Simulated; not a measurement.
# Sn2S2Ni3, a composed functional: a self-consistent calculation at fixed positions

Program: an electronic-structure code (development build), plane waves with its own PAW datasets. The cell is strained, with displaced atoms. It was generated, and needn't be a real material.

## Input

Lengths are in Å, energies in eV and positions fractional. Keys for the starting density, mixing and convergence are left out.

```yaml
crystal:
  lattice:
    - [2.626327, 1.44259, 4.335479]
    - [-2.732475, 1.466101, 4.392977]
    - [-0.032713, -3.195986, 4.467249]
  atoms:
    - { symbol: Sn, position: [0.511314, 0.535479, 0.445848] }
    - { symbol: S, position: [0.202663, 0.199129, 0.188765] }
    - { symbol: S, position: [0.788819, 0.754468, 0.800571] }
    - { symbol: Ni, position: [0.461819, 0.568922, 0.963724] }
    - { symbol: Ni, position: [0.00054, 0.510258, 0.52304] }
    - { symbol: Ni, position: [0.522155, 0.964776, 0.540455] }
    - { symbol: Sn, position: [0.018681, 0.004043, 0.954893] }
kpoints:
  mp_grid: { grid: [4, 4, 4], shift: [0.0, 0.5, 0.0] }
magnetization:
  spin_polarized: false
scf:
  occupations: { method: fermi_dirac }
  lower_state_search: "off"
hamiltonian:
  pseudopotentials: { kind: paw }
  xc: { exchange: r2scan, correlation: pbesol }
basis:
  ecutwfc: 500
```

## Result

- Free energy: -31462.4827 eV per cell, -4494.6404 eV per atom (its zero depends on the PAW datasets)
- Energy extrapolated to zero smearing: -31462.4288 eV per cell
- Valence electrons: 94
- k-points at the start of the run: 32
- Spin: not polarised

Electrons near each atom are the smooth valence density's integral over a sphere (radii in Å: Sn 1.40, S 1.32, Ni 1.38). The spheres may overlap, only waves up to 11 Å⁻¹ are summed, and the values aren't ionic charges.

| Atom | Electrons |
|---|---|
| Sn 1 | 12.21 |
| S 2 | 5.36 |
| S 3 | 6.08 |
| Ni 4 | 18.38 |
| Ni 5 | 18.09 |
| Ni 6 | 18.20 |
| Sn 7 | 12.36 |

Long-wave Fourier components of the smooth valence density, as its integral over the cell times exp(-iG·r), in electrons:

| h k l | d, Å | Re | Im |
|---|---|---|---|
| 0 0 1 | 4.444 | -12.4 | 9.32 |
| 1 1 1 | 4.395 | 40.6 | -5.67 |
| 0 1 0 | 4.390 | -12.9 | 13.2 |
| 1 0 0 | 4.308 | -12.9 | -2.07 |
| 0 1 1 | 3.859 | -2.16 | 2.92 |
| 1 0 1 | 3.812 | -1.34 | -6.59 |
| 1 1 0 | 3.722 | -2.74 | -8.32 |
| 1 1 2 | 2.746 | 4.07 | 19.9 |
| 0 1 -1 | 2.693 | 8.59 | -2.62 |
| 1 2 1 | 2.687 | 5.34 | 9.76 |
| 1 -1 0 | 2.679 | 3.82 | 11.8 |
| 1 0 -1 | 2.671 | 4.70 | -6.27 |
| 2 1 1 | 2.634 | 4.25 | -1.84 |
| 0 1 2 | 2.333 | -14.1 | 0.50 |

This state isn't known to be the ground state.
